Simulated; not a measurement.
# SnZn, a composed functional: a self-consistent calculation at fixed positions

Program: an electronic-structure code (development build), plane waves with its own PAW datasets. The cell is a known structure type with other elements put in, then strained and with its atoms displaced. It was generated, and needn't be a real material.

## Input

Lengths are in Å, energies in eV and positions fractional. Keys for the starting density, mixing and convergence are left out.

```yaml
crystal:
  lattice:
    - [3.381043, -0.030106, 0.000138]
    - [-0.030106, 3.419708, -0.035734]
    - [0.000138, -0.035734, 3.492821]
  atoms:
    - { symbol: Sn, position: [0.010898, 0.021955, 0.99357] }
    - { symbol: Zn, position: [0.471122, 0.49285, 0.498719] }
kpoints:
  mp_grid: { grid: [5, 5, 5], shift: [0.0, 0.5, 0.5] }
magnetization:
  spin_polarized: false
scf:
  occupations: { method: fermi_dirac, width: 0.0328 }
  lower_state_search: "off"
hamiltonian:
  pseudopotentials: { kind: paw }
  xc:
    exchange: { pbe: { weight: 1.0, kappa: 0.873, mu: 0.2179 } }
    correlation: lyp
basis:
  ecutwfc: 420
```

## Result

- Free energy: -9339.2355 eV per cell, -4669.6178 eV per atom (its zero depends on the PAW datasets)
- Energy extrapolated to zero smearing: -9339.2343 eV per cell
- Valence electrons: 26
- k-points at the start of the run: 63
- Spin: not polarised

Electrons near each atom are the smooth valence density's integral over a sphere (radii in Å: Sn 1.40, Zn 1.40). The spheres may overlap, only waves up to 11 Å⁻¹ are summed, and the values aren't ionic charges.

| Atom | Electrons |
|---|---|
| Sn 1 | 12.23 |
| Zn 2 | 11.23 |

Long-wave Fourier components of the smooth valence density, as its integral over the cell times exp(-iG·r), in electrons:

| h k l | d, Å | Re | Im |
|---|---|---|---|
| 0 0 1 | 3.492 | 0.05 | 0.30 |
| 0 1 0 | 3.419 | -0.07 | -1.65 |
| 1 0 0 | 3.381 | 0.12 | -2.24 |
| 0 1 -1 | 2.469 | 14.1 | -0.91 |
| 1 0 -1 | 2.429 | 13.9 | 0.56 |
| 1 0 1 | 2.429 | 13.9 | 1.21 |
| 1 -1 0 | 2.425 | 13.9 | 1.46 |
| 0 1 1 | 2.418 | 13.9 | -0.24 |
| 1 1 0 | 2.383 | 13.4 | 0.32 |
| 1 -1 1 | 2.006 | -1.12 | -0.35 |
| 1 1 -1 | 1.982 | -1.18 | -2.62 |
| 1 -1 -1 | 1.979 | -1.13 | -0.66 |
| 1 1 1 | 1.955 | -1.09 | -2.28 |
| 0 0 2 | 1.746 | 9.89 | 0.43 |

This state isn't known to be the ground state.
